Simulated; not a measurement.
# S2LiFe, r2SCAN0: a self-consistent calculation at fixed positions

Program: an electronic-structure code (development build), plane waves with its own PAW datasets. The cell is a known structure type with other elements put in, then strained and with its atoms displaced. It was generated, and needn't be a real material.

## Input

Lengths are in Å, energies in eV and positions fractional. Keys for the starting density, mixing and convergence are left out.

```yaml
crystal:
  lattice:
    - [3.539873, 0.081591, 0.196688]
    - [-1.699277, 3.019076, -0.210562]
    - [0.279036, -2.254774, 5.804553]
  atoms:
    - { symbol: S, position: [0.26886, 0.45925, 0.707368] }
    - { symbol: S, position: [0.749504, 0.520606, 0.279825] }
    - { symbol: Li, position: [0.008142, 0.977674, 0.016175] }
    - { symbol: Fe, position: [0.485695, 0.978227, 0.489589], spin: 4.0 }
kpoints:
  mp_grid: { grid: [6, 6, 3], shift: [0, 0, 0] }
magnetization:
  spin_polarized: true
scf:
  occupations: { method: fermi_dirac }
hamiltonian:
  pseudopotentials: { kind: paw }
  xc: r2scan0
basis:
  ecutwfc: 500
```

## Result

- Free energy: -6503.1785 eV per cell, -1625.7946 eV per atom (its zero depends on the PAW datasets)
- Energy extrapolated to zero smearing: -6503.1784 eV per cell
- Valence electrons: 31
- k-points at the start of the run: 56
- Spin: collinear
- Total spin moment of the cell: about 5.0 μB

Electrons near each atom are the smooth valence density's integral over a sphere (radii in Å: S 1.32, Li 1.40, Fe 1.40). The spheres may overlap, only waves up to 11 Å⁻¹ are summed, and the values aren't ionic charges. The spin moments are the program's own, from other spheres that don't overlap.

| Atom | Electrons | Spin moment, μB |
|---|---|---|
| S 1 | 5.61 | 0.26 |
| S 2 | 5.63 | 0.24 |
| Li 3 | 2.72 | 0.03 |
| Fe 4 | 15.60 | 3.86 |

Long-wave Fourier components of the smooth valence density, as the integral over the cell of the density times exp(-iG·r), in electrons:

| h k l | d, Å | Re | Im |
|---|---|---|---|
| 0 0 1 | 5.690 | -13.9 | -1.24 |
| 1 0 0 | 3.104 | -9.86 | -1.09 |
| 0 1 -1 | 3.044 | -9.28 | -0.35 |
| 1 -1 1 | 2.941 | 7.56 | 0.10 |
| 1 0 -1 | 2.874 | 7.94 | 0.85 |
| 1 -1 0 | 2.872 | -7.88 | 0.00 |
| 0 0 2 | 2.845 | 8.18 | 0.69 |
| 0 1 0 | 2.804 | 7.75 | 1.42 |
| 1 0 1 | 2.596 | 15.8 | 1.27 |
| 0 1 -2 | 2.579 | 15.6 | 0.57 |
| 1 -1 2 | 2.413 | -7.56 | -1.49 |
| 1 -1 -1 | 2.302 | 13.3 | -1.59 |
| 1 0 -2 | 2.235 | -6.28 | 0.41 |
| 0 1 1 | 2.191 | -6.25 | -1.65 |

This state isn't known to be the ground state. A hybrid can settle in a wrong state on a partly filled d or f shell, so these values are doubtful.
